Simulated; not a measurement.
# Pd2SrSi2, a composed functional: a self-consistent calculation at fixed positions

Program: an electronic-structure code (development build), plane waves with its own PAW datasets. The cell is a known structure type with other elements put in, at an estimated volume. It was generated, and needn't be a real material.

## Input

Lengths are in Å, energies in eV and positions fractional. Keys for the starting density, mixing and convergence are left out.

```yaml
crystal:
  lattice:
    - [0.0, 4.300981, 0.0]
    - [4.300981, 0.0, 0.0]
    - [2.15049, 2.15049, -4.989925]
  atoms:
    - { symbol: Pd, position: [0.75, 0.25, 0.5] }
    - { symbol: Pd, position: [0.25, 0.75, 0.5] }
    - { symbol: Sr, position: [0.0, 0.0, 0.0] }
    - { symbol: Si, position: [0.363, 0.363, 0.274] }
    - { symbol: Si, position: [0.637, 0.637, 0.726] }
kpoints:
  mp_grid: { grid: [5, 5, 4], shift: [0.0, 0.0, 0.0] }
magnetization:
  spin_polarized: false
scf:
  occupations: { method: tetrahedron }
  lower_state_search: "off"
hamiltonian:
  pseudopotentials: { kind: paw }
  xc: { exchange: { b88: 0.69, pbe: 0.31 }, correlation: lyp }
basis:
  ecutwfc: 420
```

## Result

- Free energy: -18796.9622 eV per cell, -3759.3924 eV per atom (its zero depends on the PAW datasets)
- Valence electrons: 54
- k-points at the start of the run: 33
- Spin: not polarised

Electrons near each atom are the smooth valence density's integral over a sphere (radii in Å: Pd 1.40, Sr 1.40, Si 1.40). The spheres may overlap, only waves up to 11 Å⁻¹ are summed, and the values aren't ionic charges.

| Atom | Electrons |
|---|---|
| Pd 1 | 17.58 |
| Pd 2 | 17.58 |
| Sr 3 | 8.10 |
| Si 4 | 3.59 |
| Si 5 | 3.59 |

Long-wave Fourier components of the smooth valence density, as its integral over the cell times exp(-iG·r), in electrons:

| h k l | d, Å | Re | Im |
|---|---|---|---|
| 0 0 1 | 4.990 | -24.0 | 0.00 |
| 0 1 0 | 3.950 | 3.56 | 0.00 |
| 1 0 0 | 3.950 | 3.56 | 0.00 |
| 0 1 1 | 3.950 | 3.56 | 0.00 |
| 1 0 1 | 3.950 | 3.56 | 0.00 |
| 1 1 1 | 3.041 | -16.6 | 0.00 |
| 1 -1 0 | 3.041 | -16.6 | 0.00 |
| 0 1 2 | 2.631 | 5.05 | 0.00 |
| 0 1 -1 | 2.631 | 5.05 | 0.00 |
| 1 0 2 | 2.631 | 5.05 | 0.00 |
| 1 0 -1 | 2.631 | 5.05 | 0.00 |
| 1 1 0 | 2.597 | 24.1 | 0.00 |
| 1 1 2 | 2.597 | 24.1 | 0.00 |
| 1 -1 1 | 2.597 | 24.1 | 0.00 |

This state isn't known to be the ground state.
